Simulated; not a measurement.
# KTe, PBE: a self-consistent calculation at fixed positions

Program: an electronic-structure code (development build), plane waves with its own PAW datasets. The cell is a known structure type with other elements put in, then strained and with its atoms displaced. It was generated, and needn't be a real material.

## Input

Lengths are in Å, energies in eV and positions fractional. Keys for the starting density, mixing and convergence are left out.

```yaml
crystal:
  lattice:
    - [0.000284, 3.312093, 3.392456]
    - [3.132526, 0.134149, 3.258591]
    - [3.258293, 3.303995, 0.008382]
  atoms:
    - { symbol: K, position: [0.910101, 0.088317, 0.006839] }
    - { symbol: Te, position: [0.519652, 0.598911, 0.427896] }
kpoints:
  mp_grid: { grid: [5, 5, 5], shift: [0.0, 0.0, 0.5] }
magnetization:
  spin_polarized: false
scf:
  occupations: { method: fermi_dirac }
  lower_state_search: "off"
hamiltonian:
  pseudopotentials: { kind: paw }
  xc: pbe
basis:
  ecutwfc: 420
```

## Result

- Free energy: -8517.9527 eV per cell, -4258.9764 eV per atom (its zero depends on the PAW datasets)
- Energy extrapolated to zero smearing: -8517.8892 eV per cell
- Valence electrons: 25
- k-points at the start of the run: 63
- Spin: not polarised

Electrons near each atom are the smooth valence density's integral over a sphere (radii in Å: K 1.40, Te 1.40). The spheres may overlap, only waves up to 11 Å⁻¹ are summed, and the values aren't ionic charges.

| Atom | Electrons |
|---|---|
| K 1 | 7.96 |
| Te 2 | 14.09 |

Long-wave Fourier components of the smooth valence density, as its integral over the cell times exp(-iG·r), in electrons:

| h k l | d, Å | Re | Im |
|---|---|---|---|
| 1 1 1 | 3.808 | -4.72 | 3.04 |
| 1 0 0 | 3.803 | -6.05 | 4.62 |
| 0 0 1 | 3.797 | -4.06 | -5.17 |
| 0 1 0 | 3.603 | -3.87 | 3.25 |
| 1 1 0 | 3.317 | 13.0 | -6.89 |
| 1 0 1 | 3.237 | 14.1 | 5.91 |
| 0 1 1 | 3.192 | 14.1 | -4.63 |
| 2 1 1 | 2.370 | 10.1 | -1.00 |
| 1 0 -1 | 2.347 | 9.24 | -1.79 |
| 1 1 2 | 2.320 | 10.8 | 0.87 |
| 0 1 -1 | 2.267 | 6.52 | -7.95 |
| 1 2 1 | 2.255 | 7.27 | -7.53 |
| 1 -1 0 | 2.228 | 7.61 | 6.48 |
| 2 1 0 | 2.029 | -1.35 | 6.30 |

This state isn't known to be the ground state.
